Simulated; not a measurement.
# Eu2Ga4, r2SCAN: a self-consistent calculation at fixed positions

Program: an electronic-structure code (development build), plane waves with its own PAW datasets. The cell matches entry 8102951 of the Crystallography Open Database, at 1.027 times its volume per atom.

## Input

Lengths are in Å, energies in eV and positions fractional. Keys for the starting density, mixing and convergence are left out.

```yaml
crystal:
  lattice:
    - [-2.34333571, 3.84620988, 3.85246429]
    - [2.34333571, -3.84620988, 3.85246429]
    - [2.34333571, 3.84620988, -3.85246429]
  atoms:
    - { symbol: Eu, position: [0.29762, 0.04762, 0.25] }
    - { symbol: Eu, position: [0.70238, 0.95238, 0.75] }
    - { symbol: Ga, position: [0.09523, 0.66088, 0.43435] }
    - { symbol: Ga, position: [0.72653, 0.66088, 0.06565] }
    - { symbol: Ga, position: [0.90477, 0.33912, 0.56565] }
    - { symbol: Ga, position: [0.27347, 0.33912, 0.93435] }
kpoints:
  mp_grid: { grid: [4, 5, 5], shift: [0.5, 0.0, 0.5] }
magnetization:
  spin_polarized: true
scf:
  occupations: { method: fermi_dirac, width: 0.1197 }
hamiltonian:
  pseudopotentials: { kind: paw }
  xc: r2scan
basis:
  ecutwfc: 500
```

## Result

- Free energy: -32725.3022 eV per cell, -5454.2170 eV per atom (its zero depends on the PAW datasets)
- Energy extrapolated to zero smearing: -32725.2068 eV per cell
- Valence electrons: 86
- k-points at the start of the run: 50
- Spin: collinear
- Total spin moment of the cell: about 14.2 μB

Electrons near each atom are the smooth valence density's integral over a sphere (radii in Å: Eu 1.40, Ga 1.40). The spheres may overlap, only waves up to 11 Å⁻¹ are summed, and the values aren't ionic charges. The spin moments are the program's own, from other spheres that don't overlap.

| Atom | Electrons | Spin moment, μB |
|---|---|---|
| Eu 1 | 14.81 | 6.84 |
| Eu 2 | 14.81 | 6.84 |
| Ga 3 | 12.04 | -0.02 |
| Ga 4 | 12.04 | -0.02 |
| Ga 5 | 12.04 | -0.02 |
| Ga 6 | 12.04 | -0.02 |

Long-wave Fourier components of the smooth valence density, as its integral over the cell times exp(-iG·r), in electrons:

| h k l | d, Å | Re | Im |
|---|---|---|---|
| 0 1 -1 | 5.444 | -7.44 | 0.00 |
| 1 0 0 | 5.444 | 7.44 | 0.00 |
| 1 0 -1 | 4.004 | 0.65 | 0.00 |
| 0 1 0 | 4.004 | 0.65 | 0.00 |
| 1 1 -1 | 3.853 | 1.49 | 0.00 |
| 1 -1 1 | 3.846 | 4.57 | 0.00 |
| 1 1 -2 | 2.776 | 22.8 | 0.00 |
| 0 2 -1 | 2.776 | 22.8 | 0.00 |
| 1 1 0 | 2.776 | -22.8 | 0.00 |
| 2 0 -1 | 2.776 | -22.8 | 0.00 |
| 0 1 -2 | 2.774 | -29.7 | 0.00 |
| 1 0 1 | 2.774 | -29.7 | 0.00 |
| 1 -2 1 | 2.774 | -29.7 | 0.00 |
| 2 -1 0 | 2.774 | -29.7 | 0.00 |

This state isn't known to be the ground state.
